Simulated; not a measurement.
# Nb6Ga4, PBE: a self-consistent calculation at fixed positions

Program: an electronic-structure code (development build), plane waves with its own PAW datasets. The cell is strained, with displaced atoms. It was generated, and needn't be a real material.

## Input

Lengths are in Å, energies in eV and positions fractional. Keys for the starting density, mixing and convergence are left out.

```yaml
crystal:
  lattice:
    - [6.907435, -0.017025, -0.004065]
    - [-0.017025, 6.983948, -0.011111]
    - [-0.002055, -0.005618, 3.51783]
  atoms:
    - { symbol: Nb, position: [0.167451, 0.672776, 0.521207] }
    - { symbol: Nb, position: [0.326097, 0.186196, 0.487945] }
    - { symbol: Nb, position: [0.813252, 0.324543, 0.528272] }
    - { symbol: Nb, position: [0.674973, 0.809923, 0.49964] }
    - { symbol: Ga, position: [0.379738, 0.87503, 0.999716] }
    - { symbol: Ga, position: [0.128777, 0.385134, 0.990849] }
    - { symbol: Ga, position: [0.614217, 0.12524, 0.006168] }
    - { symbol: Ga, position: [0.883242, 0.618531, 0.997858] }
    - { symbol: Nb, position: [0.002939, 0.993743, 0.007546] }
    - { symbol: Nb, position: [0.5032, 0.505182, 0.97823] }
kpoints:
  mp_grid: { grid: [3, 3, 5], shift: [0.0, 0.5, 0.0] }
magnetization:
  spin_polarized: false
scf:
  occupations: { method: fermi_dirac }
  lower_state_search: "off"
hamiltonian:
  pseudopotentials: { kind: paw }
  xc: pbe
basis:
  ecutwfc: 420
```

## Result

- Free energy: -42448.9733 eV per cell, -4244.8973 eV per atom (its zero depends on the PAW datasets)
- Energy extrapolated to zero smearing: -42448.8898 eV per cell
- Valence electrons: 130
- k-points at the start of the run: 23
- Spin: not polarised

Electrons near each atom are the smooth valence density's integral over a sphere (radii in Å: Nb 1.40, Ga 1.40). The spheres may overlap, only waves up to 11 Å⁻¹ are summed, and the values aren't ionic charges.

| Atom | Electrons |
|---|---|
| Nb 1 | 11.38 |
| Nb 2 | 11.32 |
| Nb 3 | 11.30 |
| Nb 4 | 11.30 |
| Ga 5 | 12.62 |
| Ga 6 | 12.67 |
| Ga 7 | 12.64 |
| Ga 8 | 12.74 |
| Nb 9 | 11.16 |
| Nb 10 | 11.29 |

Long-wave Fourier components of the smooth valence density, as its integral over the cell times exp(-iG·r), in electrons:

| h k l | d, Å | Re | Im |
|---|---|---|---|
| 0 1 0 | 6.984 | -2.71 | 1.03 |
| 1 0 0 | 6.907 | -0.94 | -0.32 |
| 1 -1 0 | 4.923 | -10.7 | -2.12 |
| 1 1 0 | 4.899 | -11.4 | 1.42 |
| 0 0 1 | 3.518 | 23.7 | 2.93 |
| 0 2 0 | 3.492 | -2.65 | -0.37 |
| 2 0 0 | 3.454 | -0.49 | -1.69 |
| 0 1 -1 | 3.146 | 0.67 | 3.90 |
| 0 1 1 | 3.138 | 0.22 | -2.70 |
| 1 0 -1 | 3.136 | 0.15 | -1.77 |
| 1 0 1 | 3.133 | -0.41 | -0.46 |
| 1 -2 0 | 3.123 | -3.94 | -1.18 |
| 1 2 0 | 3.110 | 8.74 | -0.79 |
| 2 -1 0 | 3.102 | 6.75 | -1.11 |

This state isn't known to be the ground state.
